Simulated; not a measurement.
# CsBr, PBE: a self-consistent calculation at fixed positions

Program: an electronic-structure code (development build), plane waves with its own PAW datasets. The cell is a known structure type with other elements put in, at an estimated volume. It was generated, and needn't be a real material.

## Input

Lengths are in Å, energies in eV and positions fractional. Keys for the starting density, mixing and convergence are left out.

```yaml
crystal:
  lattice:
    - [0.0, 3.370539, 3.370539]
    - [3.370539, 0.0, 3.370539]
    - [3.370539, 3.370539, 0.0]
  atoms:
    - { symbol: Cs, position: [0.0, 0.0, 0.0] }
    - { symbol: Br, position: [0.5, 0.5, 0.5] }
kpoints:
  mp_grid: { grid: [5, 5, 5], shift: [0.0, 0.0, 0.0] }
magnetization:
  spin_polarized: false
scf:
  occupations: { method: fermi_dirac }
  lower_state_search: "off"
hamiltonian:
  pseudopotentials: { kind: paw }
  xc: pbe
basis:
  ecutwfc: 420
```

## Result

- Free energy: -8457.2298 eV per cell, -4228.6149 eV per atom (its zero depends on the PAW datasets)
- Energy extrapolated to zero smearing: -8457.2298 eV per cell
- Valence electrons: 16
- k-points at the start of the run: 10
- Spin: not polarised

Electrons near each atom are the smooth valence density's integral over a sphere (radii in Å: Cs 1.40, Br 1.40). The spheres may overlap, only waves up to 11 Å⁻¹ are summed, and the values aren't ionic charges.

| Atom | Electrons |
|---|---|
| Cs 1 | 6.73 |
| Br 2 | 6.16 |

Long-wave Fourier components of the smooth valence density, as its integral over the cell times exp(-iG·r), in electrons:

| h k l | d, Å | Re | Im |
|---|---|---|---|
| 1 1 1 | 3.892 | 0.28 | 0.00 |
| 0 0 1 | 3.892 | 0.28 | 0.00 |
| 0 1 0 | 3.892 | 0.28 | 0.00 |
| 1 0 0 | 3.892 | 0.28 | 0.00 |
| 0 1 1 | 3.370 | 7.30 | 0.00 |
| 1 0 1 | 3.370 | 7.30 | 0.00 |
| 1 1 0 | 3.370 | 7.30 | 0.00 |
| 1 2 1 | 2.383 | 3.17 | 0.00 |
| 2 1 1 | 2.383 | 3.17 | 0.00 |
| 0 1 -1 | 2.383 | 3.17 | 0.00 |
| 1 0 -1 | 2.383 | 3.17 | 0.00 |
| 1 1 2 | 2.383 | 3.17 | 0.00 |
| 1 -1 0 | 2.383 | 3.17 | 0.00 |
| 0 2 1 | 2.033 | -0.10 | 0.00 |

This state isn't known to be the ground state.
